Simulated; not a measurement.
# Ag2La2Ge4, a composed functional: a self-consistent calculation at fixed positions

Program: an electronic-structure code (development build), plane waves with its own PAW datasets. The cell is a known structure type with other elements put in, at an estimated volume, with no exact symmetry. It was generated, and needn't be a real material.

## Input

Lengths are in Å, energies in eV and positions fractional. Keys for the starting density, mixing and convergence are left out.

```yaml
crystal:
  lattice:
    - [4.1097771, 0.00473783, -0.00953402]
    - [0.00473783, 4.11902236, -0.01753873]
    - [-0.02359257, -0.04340212, 10.10261055]
  atoms:
    - { symbol: Ag, position: [0.734691, 0.229697, 0.007552] }
    - { symbol: Ag, position: [0.1916, 0.774339, 0.967804] }
    - { symbol: La, position: [0.279587, 0.194184, 0.760732] }
    - { symbol: La, position: [0.728753, 0.78672, 0.22055] }
    - { symbol: Ge, position: [0.28735, 0.185037, 0.322091] }
    - { symbol: Ge, position: [0.728168, 0.745039, 0.686956] }
    - { symbol: Ge, position: [0.76112, 0.229214, 0.502741] }
    - { symbol: Ge, position: [0.226681, 0.796724, 0.472795] }
kpoints:
  mp_grid: { grid: [5, 5, 2], shift: [0.5, 0.5, 0.0] }
magnetization:
  spin_polarized: false
scf:
  occupations: { method: fermi_dirac }
  lower_state_search: "off"
hamiltonian:
  pseudopotentials: { kind: paw }
  xc: { exchange: { b88: 0.47, rpw86: 0.53 }, correlation: pbe }
basis:
  ecutwfc: 420
```

## Result

- Free energy: -45094.9245 eV per cell, -5636.8656 eV per atom (its zero depends on the PAW datasets)
- Energy extrapolated to zero smearing: -45094.8361 eV per cell
- Valence electrons: 116
- k-points at the start of the run: 26
- Spin: not polarised

Electrons near each atom are the smooth valence density's integral over a sphere (radii in Å: Ag 1.40, La 1.40, Ge 1.40). The spheres may overlap, only waves up to 11 Å⁻¹ are summed, and the values aren't ionic charges.

| Atom | Electrons |
|---|---|
| Ag 1 | 18.17 |
| Ag 2 | 18.17 |
| La 3 | 8.39 |
| La 4 | 8.39 |
| Ge 5 | 13.26 |
| Ge 6 | 12.98 |
| Ge 7 | 12.92 |
| Ge 8 | 13.10 |

Long-wave Fourier components of the smooth valence density, as its integral over the cell times exp(-iG·r), in electrons:

| h k l | d, Å | Re | Im |
|---|---|---|---|
| 0 0 1 | 10.102 | 0.88 | 1.22 |
| 0 0 2 | 5.051 | 24.3 | 7.70 |
| 0 1 0 | 4.119 | 16.7 | 0.71 |
| 1 0 0 | 4.110 | 0.22 | 1.22 |
| 0 1 -1 | 3.825 | 8.21 | 4.69 |
| 1 0 -1 | 3.813 | 9.97 | 0.59 |
| 0 1 1 | 3.803 | -12.0 | -2.73 |
| 1 0 1 | 3.801 | -4.24 | 3.52 |
| 0 0 3 | 3.367 | 21.8 | -1.03 |
| 0 1 -2 | 3.206 | -3.71 | -7.92 |
| 1 0 -2 | 3.195 | -17.6 | -0.05 |
| 1 0 2 | 3.181 | 35.5 | 3.35 |
| 0 1 2 | 3.179 | 9.24 | 1.58 |
| 1 1 0 | 2.913 | 16.7 | 1.03 |

This state isn't known to be the ground state.
